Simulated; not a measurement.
# SiGe, a composed functional: a self-consistent calculation at fixed positions

Program: an electronic-structure code (development build), plane waves with its own PAW datasets. The cell is a known structure type with other elements put in, at an estimated volume, with no exact symmetry. It was generated, and needn't be a real material.

## Input

Lengths are in Å, energies in eV and positions fractional. Keys for the starting density, mixing and convergence are left out.

```yaml
crystal:
  lattice:
    - [0.1131711, 2.51797415, 2.59955374]
    - [2.74519458, 0.07865548, 2.63406834]
    - [2.71149752, 2.5187927, 0.11235154]
  atoms:
    - { symbol: Si, position: [0.006278, 0.999745, 0.984909] }
    - { symbol: Ge, position: [0.237635, 0.251107, 0.275874] }
kpoints:
  mp_grid: { grid: [6, 6, 6], shift: [0.5, 0.0, 0.0] }
magnetization:
  spin_polarized: false
scf:
  occupations: { method: fermi_dirac }
  lower_state_search: "off"
hamiltonian:
  pseudopotentials: { kind: paw }
  xc: { exchange: { slater: 0.23, rpbe: 0.77 }, correlation: lyp }
basis:
  ecutwfc: 420
```

## Result

- Free energy: -4900.9863 eV per cell, -2450.4931 eV per atom (its zero depends on the PAW datasets)
- Energy extrapolated to zero smearing: -4900.9838 eV per cell
- Valence electrons: 18
- k-points at the start of the run: 108
- Spin: not polarised

Electrons near each atom are the smooth valence density's integral over a sphere (radii in Å: Si 1.40, Ge 1.40). The spheres may overlap, only waves up to 11 Å⁻¹ are summed, and the values aren't ionic charges.

| Atom | Electrons |
|---|---|
| Si 1 | 4.10 |
| Ge 2 | 13.80 |

Long-wave Fourier components of the smooth valence density, as its integral over the cell times exp(-iG·r), in electrons:

| h k l | d, Å | Re | Im |
|---|---|---|---|
| 1 1 1 | 3.079 | 2.15 | 9.97 |
| 0 1 0 | 2.954 | 1.04 | -9.70 |
| 1 0 0 | 2.910 | 1.80 | -9.62 |
| 0 0 1 | 2.908 | -0.49 | -9.39 |
| 0 1 1 | 2.668 | -8.17 | 1.61 |
| 1 1 0 | 2.557 | -8.14 | -0.63 |
| 1 0 1 | 2.477 | -8.02 | 0.79 |
| 1 2 1 | 1.899 | 6.93 | -0.69 |
| 1 1 2 | 1.843 | 6.48 | -1.72 |
| 2 1 1 | 1.806 | 6.63 | -0.09 |
| 1 0 -1 | 1.797 | 6.30 | 1.59 |
| 1 -1 0 | 1.789 | 6.48 | 0.56 |
| 0 1 -1 | 1.753 | 6.23 | 1.02 |
| 1 2 2 | 1.635 | -1.82 | -5.79 |

This state isn't known to be the ground state.
